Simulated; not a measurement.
# Te2In8Eu2, PBE: a self-consistent calculation at fixed positions

Program: an electronic-structure code (development build), plane waves with its own PAW datasets. The cell is a known structure type with other elements put in, then strained and with its atoms displaced. It was generated, and needn't be a real material.

## Input

Lengths are in Å, energies in eV and positions fractional. Keys for the starting density, mixing and convergence are left out.

```yaml
crystal:
  lattice:
    - [4.766087, 0.044687, -0.110461]
    - [2.298827, -8.883258, 0.018601]
    - [0.181266, 0.064288, -7.482315]
  atoms:
    - { symbol: Te, position: [0.706532, 0.499373, 0.770487] }
    - { symbol: Te, position: [0.213599, 0.570119, 0.287087] }
    - { symbol: In, position: [0.344737, 0.374668, 0.970651] }
    - { symbol: In, position: [0.69274, 0.624898, 0.474026] }
    - { symbol: In, position: [0.662048, 0.582021, 0.066926] }
    - { symbol: In, position: [0.263984, 0.37786, 0.545049] }
    - { symbol: In, position: [0.977291, 0.150572, 0.737563] }
    - { symbol: In, position: [0.041509, 0.907733, 0.20485] }
    - { symbol: Eu, position: [0.103348, 0.769676, 0.738799] }
    - { symbol: Eu, position: [0.938674, 0.217008, 0.266658] }
    - { symbol: In, position: [0.499094, 0.004885, 0.033931] }
    - { symbol: In, position: [0.534976, 0.978448, 0.480253] }
kpoints:
  mp_grid: { grid: [4, 2, 3], shift: [0.5, 0.0, 0.0] }
magnetization:
  spin_polarized: false
scf:
  occupations: { method: fermi_dirac }
  lower_state_search: "off"
hamiltonian:
  pseudopotentials: { kind: paw }
  xc: pbe
basis:
  ecutwfc: 420
```

## Result

- Free energy: -76258.0347 eV per cell, -6354.8362 eV per atom (its zero depends on the PAW datasets)
- Energy extrapolated to zero smearing: -76257.1155 eV per cell
- Valence electrons: 170
- k-points at the start of the run: 12
- Spin: not polarised

Electrons near each atom are the smooth valence density's integral over a sphere (radii in Å: Te 1.40, In 1.40, Eu 1.40). The spheres may overlap, only waves up to 11 Å⁻¹ are summed, and the values aren't ionic charges.

| Atom | Electrons |
|---|---|
| Te 1 | 14.54 |
| Te 2 | 14.33 |
| In 3 | 11.59 |
| In 4 | 11.77 |
| In 5 | 11.88 |
| In 6 | 11.61 |
| In 7 | 11.37 |
| In 8 | 11.56 |
| Eu 9 | 14.72 |
| Eu 10 | 14.79 |
| In 11 | 11.44 |
| In 12 | 11.39 |

Long-wave Fourier components of the smooth valence density, as its integral over the cell times exp(-iG·r), in electrons:

| h k l | d, Å | Re | Im |
|---|---|---|---|
| 0 1 0 | 8.903 | -18.1 | 2.08 |
| 0 0 1 | 7.475 | -2.54 | -4.45 |
| 0 1 -1 | 5.771 | 1.81 | 3.90 |
| 0 1 1 | 5.680 | 1.32 | -10.5 |
| 1 0 0 | 4.621 | 6.06 | -2.48 |
| 1 1 0 | 4.579 | 6.48 | -5.78 |
| 0 2 0 | 4.452 | 21.8 | -8.24 |
| 1 0 1 | 4.021 | -11.8 | -1.01 |
| 1 1 1 | 3.978 | 13.0 | 1.11 |
| 0 2 -1 | 3.853 | 15.2 | 12.1 |
| 1 0 -1 | 3.846 | -1.57 | 3.33 |
| 1 1 -1 | 3.835 | 4.08 | -2.83 |
| 0 2 1 | 3.798 | -1.08 | -3.18 |
| 1 -1 0 | 3.748 | 12.7 | 3.02 |

This state isn't known to be the ground state.
